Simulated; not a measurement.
# Cu2S2, ωPBEh: a self-consistent calculation at fixed positions

Program: an electronic-structure code (development build), plane waves with its own PAW datasets. The cell is a crystal's, with a point defect. It was generated, and needn't be a real material.

## Input

Lengths are in Å, energies in eV and positions fractional. Keys for the starting density, mixing and convergence are left out.

```yaml
crystal:
  lattice:
    - [0.05131, 3.833056, 0.0167]
    - [3.850653, 0.05131, 0.006203]
    - [1.939996, 1.912605, -6.78908]
  atoms:
    - { symbol: Cu, position: [0.756674, 0.251653, 0.507245] }
    - { symbol: Cu, position: [0.246242, 0.757214, 0.487727] }
    - { symbol: S, position: [0.362651, 0.367018, 0.278037] }
    - { symbol: S, position: [0.624093, 0.6447, 0.717751] }
kpoints:
  mp_grid: { grid: [3, 3, 2], shift: [0, 0, 0] }
magnetization:
  spin_polarized: false
scf:
  occupations: { method: fermi_dirac }
hamiltonian:
  pseudopotentials: { kind: paw }
  xc: wpbeh
basis:
  ecutwfc: 420
```

## Result

The hybrid ran on the mesh above. Its free energy and density were then corrected to a 5×5×3 mesh, by adding the change that a PBE run showed between the two meshes.

- Free energy: -15054.7785 eV per cell, -3763.6946 eV per atom (its zero depends on the PAW datasets)
- Valence electrons: 50
- k-points at the start of the run: 10
- Spin: not polarised

Electrons near each atom are the smooth valence density's integral over a sphere (radii in Å: Cu 1.40, S 1.32). The spheres may overlap, only waves up to 11 Å⁻¹ are summed, and the values aren't ionic charges.

| Atom | Electrons |
|---|---|
| Cu 1 | 18.53 |
| Cu 2 | 18.54 |
| S 3 | 5.15 |
| S 4 | 5.15 |

Long-wave Fourier components of the smooth valence density, as the integral over the cell of the density times exp(-iG·r), in electrons:

| h k l | d, Å | Re | Im |
|---|---|---|---|
| 0 0 1 | 6.800 | -37.5 | -0.59 |
| 0 1 0 | 3.707 | -3.87 | 0.15 |
| 0 1 1 | 3.701 | -2.94 | 0.08 |
| 1 0 0 | 3.697 | -3.62 | -0.20 |
| 1 0 1 | 3.680 | -6.97 | -0.24 |
| 0 0 2 | 3.400 | 24.7 | 0.81 |
| 1 0 -1 | 2.939 | 5.01 | 0.10 |
| 0 1 -1 | 2.939 | 2.05 | -0.12 |
| 0 1 2 | 2.930 | 1.30 | -0.06 |
| 1 0 2 | 2.914 | 8.84 | 0.41 |
| 1 1 1 | 2.753 | -23.5 | 0.67 |
| 1 -1 0 | 2.680 | -23.4 | -0.19 |
| 1 1 0 | 2.559 | 26.4 | -1.00 |
| 1 1 2 | 2.544 | 25.6 | -0.18 |

This state isn't known to be the ground state.
